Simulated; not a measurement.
# Na2AlC2F6, r2SCAN: a self-consistent calculation at fixed positions

Program: an electronic-structure code (development build), plane waves with its own PAW datasets. The cell is a known structure type with other elements put in, at an estimated volume. It was generated, and needn't be a real material.

## Input

Lengths are in Å, energies in eV and positions fractional. Keys for the starting density, mixing and convergence are left out.

```yaml
crystal:
  lattice:
    - [5.113489, 0.0, 0.0]
    - [-2.556745, 4.428414, 0.0]
    - [-2.556745, 1.476135, 5.658435]
  atoms:
    - { symbol: Na, position: [0.196, 0.804, 0.588] }
    - { symbol: Na, position: [0.804, 0.196, 0.412] }
    - { symbol: Al, position: [0.0, 0.0, 0.0] }
    - { symbol: C, position: [0.41, 0.59, 0.23] }
    - { symbol: C, position: [0.59, 0.41, 0.77] }
    - { symbol: F, position: [0.703, 0.682, 0.23] }
    - { symbol: F, position: [0.318, 0.791, 0.23] }
    - { symbol: F, position: [0.209, 0.297, 0.23] }
    - { symbol: F, position: [0.297, 0.318, 0.77] }
    - { symbol: F, position: [0.682, 0.209, 0.77] }
    - { symbol: F, position: [0.791, 0.703, 0.77] }
kpoints:
  mp_grid: { grid: [4, 4, 3], shift: [0.5, 0.5, 0.0] }
magnetization:
  spin_polarized: false
scf:
  occupations: { method: fermi_dirac }
  lower_state_search: "off"
hamiltonian:
  pseudopotentials: { kind: paw }
  xc: r2scan
basis:
  ecutwfc: 500
```

## Result

- Free energy: -8860.7062 eV per cell, -805.5187 eV per atom (its zero depends on the PAW datasets)
- Energy extrapolated to zero smearing: -8860.6627 eV per cell
- Valence electrons: 71
- k-points at the start of the run: 24
- Spin: not polarised

Electrons near each atom are the smooth valence density's integral over a sphere (radii in Å: Na 1.40, Al 1.40, C 1.06, F 0.96). The spheres may overlap, only waves up to 11 Å⁻¹ are summed, and the values aren't ionic charges.

| Atom | Electrons |
|---|---|
| Na 1 | 8.28 |
| Na 2 | 8.28 |
| Al 3 | 2.22 |
| C 4 | 5.74 |
| C 5 | 5.74 |
| F 6 | 6.94 |
| F 7 | 6.94 |
| F 8 | 6.94 |
| F 9 | 6.94 |
| F 10 | 6.94 |
| F 11 | 6.94 |

Long-wave Fourier components of the smooth valence density, as its integral over the cell times exp(-iG·r), in electrons:

| h k l | d, Å | Re | Im |
|---|---|---|---|
| 0 0 1 | 5.658 | -5.96 | 0.00 |
| 1 0 0 | 4.285 | -4.35 | 0.00 |
| 1 -1 -1 | 4.285 | -4.36 | 0.00 |
| 0 1 0 | 4.285 | -4.35 | 0.00 |
| 1 0 -1 | 3.926 | 2.31 | 0.00 |
| 1 -1 0 | 3.926 | 2.31 | 0.00 |
| 0 1 1 | 3.926 | 2.31 | 0.00 |
| 0 1 -1 | 3.064 | -9.88 | 0.00 |
| 1 0 1 | 3.064 | -9.88 | 0.00 |
| 1 -1 -2 | 3.064 | -9.89 | 0.00 |
| 0 0 2 | 2.829 | -27.3 | 0.00 |
| 1 0 -2 | 2.694 | 22.7 | 0.00 |
| 1 -1 1 | 2.694 | 22.7 | 0.00 |
| 0 1 2 | 2.694 | 22.7 | 0.00 |

This state isn't known to be the ground state.
